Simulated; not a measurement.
# Cu2Se2, PBE +U: a self-consistent calculation at fixed positions

Program: an electronic-structure code (development build), plane waves with its own PAW datasets. The cell is a known structure type with other elements put in, at an estimated volume. It was generated, and needn't be a real material.

## Input

Lengths are in Å, energies in eV and positions fractional. Keys for the starting density, mixing and convergence are left out.

```yaml
crystal:
  lattice:
    - [5.32466723, 2.66233361, 2.66233361]
    - [2.66233361, 5.32466723, 2.66233361]
    - [2.66233361, 2.66233361, 5.32466723]
  atoms:
    - { symbol: Cu, position: [0.0, 0.0, 0.0], spin: 1.0 }
    - { symbol: Cu, position: [0.5, 0.5, 0.5], spin: 1.0 }
    - { symbol: Se, position: [0.25, 0.25, 0.25] }
    - { symbol: Se, position: [0.75, 0.75, 0.75] }
kpoints:
  mp_grid: { grid: [6, 6, 6], shift: [0.5, 0.5, 0.5] }
magnetization:
  spin_polarized: true
scf:
  occupations: { method: fermi_dirac, width: 0.0533 }
hamiltonian:
  pseudopotentials: { kind: paw }
  xc: pbe
  hubbard:
    projectors: all-electron-ortho-atomic
    sites: [{ species: Cu, l: d, u_eff: 3.08 }]
basis:
  ecutwfc: 420
```

## Result

- Free energy: -24187.7087 eV per cell, -6046.9272 eV per atom (its zero depends on the PAW datasets)
- Energy extrapolated to zero smearing: -24187.6958 eV per cell
- Valence electrons: 70
- k-points at the start of the run: 28
- Spin: collinear, with every site's spin moment under 0.01 μB

Electrons near each atom are the smooth valence density's integral over a sphere (radii in Å: Cu 1.40, Se 1.40). The spheres may overlap, only waves up to 11 Å⁻¹ are summed, and the values aren't ionic charges.

| Atom | Electrons |
|---|---|
| Cu 1 | 18.37 |
| Cu 2 | 18.37 |
| Se 3 | 14.94 |
| Se 4 | 14.94 |

Long-wave Fourier components of the smooth valence density, as the integral over the cell of the density times exp(-iG·r), in electrons:

| h k l | d, Å | Re | Im |
|---|---|---|---|
| 0 1 1 | 3.074 | 7.41 | 0.00 |
| 1 0 1 | 3.074 | 7.41 | 0.00 |
| 1 1 0 | 3.074 | 7.41 | 0.00 |
| 2 2 2 | 3.074 | 7.37 | 0.00 |
| 1 1 2 | 2.662 | 47.3 | 0.00 |
| 1 2 1 | 2.662 | 47.3 | 0.00 |
| 2 1 1 | 2.662 | 47.3 | 0.00 |
| 1 -1 0 | 1.883 | 36.3 | 0.00 |
| 0 1 -1 | 1.883 | 36.3 | 0.00 |
| 1 0 -1 | 1.883 | 36.3 | 0.00 |
| 2 3 3 | 1.883 | 36.4 | 0.00 |
| 3 3 2 | 1.883 | 36.4 | 0.00 |
| 3 2 3 | 1.883 | 36.4 | 0.00 |
| 0 2 0 | 1.605 | 6.48 | 0.00 |

This state isn't known to be the ground state.
